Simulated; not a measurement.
# Ti8O16, PBE +U: a self-consistent calculation at fixed positions

Program: an electronic-structure code (development build), plane waves with its own PAW datasets. The cell is a crystal's, with a point defect. It was generated, and needn't be a real material.

## Input

Lengths are in Å, energies in eV and positions fractional. Keys for the starting density, mixing and convergence are left out.

```yaml
crystal:
  lattice:
    - [4.64578997, 4.64578997, 0.0]
    - [-4.64578997, 4.64578997, 0.0]
    - [0.0, 0.0, 5.99306906]
  atoms:
    - { symbol: Ti, position: [0.0, 0.0, 0.0], spin: 1.0 }
    - { symbol: Ti, position: [0.0, 0.0, 0.5] }
    - { symbol: Ti, position: [0.5, 0.5, 0.0] }
    - { symbol: Ti, position: [0.5, 0.5, 0.5] }
    - { symbol: Ti, position: [0.5, 0.0, 0.25] }
    - { symbol: Ti, position: [0.5, 0.0, 0.75] }
    - { symbol: Ti, position: [0.0, 0.5, 0.25] }
    - { symbol: Ti, position: [0.0, 0.5, 0.75] }
    - { symbol: O, position: [0.325055141, 0.0, 0.0] }
    - { symbol: O, position: [0.304, 0.0, 0.5] }
    - { symbol: O, position: [0.804, 0.5, 0.0] }
    - { symbol: O, position: [0.804, 0.5, 0.5] }
    - { symbol: O, position: [0.674944859, 0.0, 0.0] }
    - { symbol: O, position: [0.696, 0.0, 0.5] }
    - { symbol: O, position: [0.196, 0.5, 0.0] }
    - { symbol: O, position: [0.196, 0.5, 0.5] }
    - { symbol: O, position: [0.5, 0.696, 0.25] }
    - { symbol: O, position: [0.5, 0.696, 0.75] }
    - { symbol: O, position: [0.0, 0.209724107, 0.267505238] }
    - { symbol: O, position: [0.0, 0.209724107, 0.732494762] }
    - { symbol: O, position: [0.5, 0.304, 0.25] }
    - { symbol: O, position: [0.5, 0.304, 0.75] }
    - { symbol: O, position: [0.0, 0.790275893, 0.267505238] }
    - { symbol: O, position: [0.0, 0.790275893, 0.732494762] }
kpoints:
  mp_grid: { grid: [3, 3, 3], shift: [0.0, 0.0, 0.5] }
magnetization:
  spin_polarized: true
scf:
  occupations: { method: fermi_dirac, width: 0.0299 }
hamiltonian:
  pseudopotentials: { kind: paw }
  xc: pbe
  hubbard:
    projectors: all-electron-ortho-atomic
    sites: [{ species: Ti, l: d, u_eff: 5.93 }]
basis:
  ecutwfc: 420
total_charge: -1
```

## Result

- Free energy: -29059.8606 eV per cell, -1210.8275 eV per atom (its zero depends on the PAW datasets)
- Energy extrapolated to zero smearing: -29059.8606 eV per cell
- Valence electrons: 193
- k-points at the start of the run: 8
- Spin: collinear
- Total spin moment of the cell: about 1.1 μB

Electrons near each atom are the smooth valence density's integral over a sphere (radii in Å: Ti 1.40, O 0.95). The spheres may overlap, only waves up to 11 Å⁻¹ are summed, and the values aren't ionic charges. The spin moments are the program's own, from other spheres that don't overlap.

| Atom | Electrons | Spin moment, μB |
|---|---|---|
| Ti 1 | 10.99 | 0.75 |
| Ti 2 | 11.75 | 0.01 |
| Ti 3 | 11.65 | 0.00 |
| Ti 4 | 11.65 | 0.00 |
| Ti 5 | 11.93 | 0.00 |
| Ti 6 | 11.93 | 0.00 |
| Ti 7 | 11.91 | 0.01 |
| Ti 8 | 11.91 | 0.01 |
| O 9 | 5.85 | -0.01 |
| O 10 | 5.81 | 0.00 |
| O 11 | 5.81 | 0.00 |
| O 12 | 5.81 | 0.00 |
| O 13 | 5.85 | -0.01 |
| O 14 | 5.81 | 0.00 |
| O 15 | 5.81 | 0.00 |
| O 16 | 5.81 | 0.00 |
| O 17 | 5.81 | 0.00 |
| O 18 | 5.81 | 0.00 |
| O 19 | 5.81 | 0.00 |
| O 20 | 5.81 | 0.00 |
| O 21 | 5.81 | 0.00 |
| O 22 | 5.81 | 0.00 |
| O 23 | 5.81 | 0.00 |
| O 24 | 5.81 | 0.00 |

Long-wave Fourier components of the smooth valence density, as its integral over the cell times exp(-iG·r), in electrons:

| h k l | d, Å | Re | Im |
|---|---|---|---|
| 0 1 0 | 6.570 | -1.86 | 0.00 |
| 1 0 0 | 6.570 | -1.22 | 0.00 |
| 0 0 1 | 5.993 | -2.50 | 0.00 |
| 1 1 0 | 4.646 | -3.06 | 0.00 |
| 1 -1 0 | 4.646 | -3.06 | 0.00 |
| 0 1 1 | 4.428 | -0.52 | 0.00 |
| 0 1 -1 | 4.428 | -0.52 | 0.00 |
| 1 0 1 | 4.428 | -3.60 | 0.00 |
| 1 0 -1 | 4.428 | -3.60 | 0.00 |
| 1 1 1 | 3.672 | -1.70 | 0.00 |
| 1 1 -1 | 3.672 | -1.70 | 0.00 |
| 1 -1 1 | 3.672 | -1.70 | 0.00 |
| 1 -1 -1 | 3.672 | -1.70 | 0.00 |
| 0 2 0 | 3.285 | 66.5 | 0.00 |

This state isn't known to be the ground state.
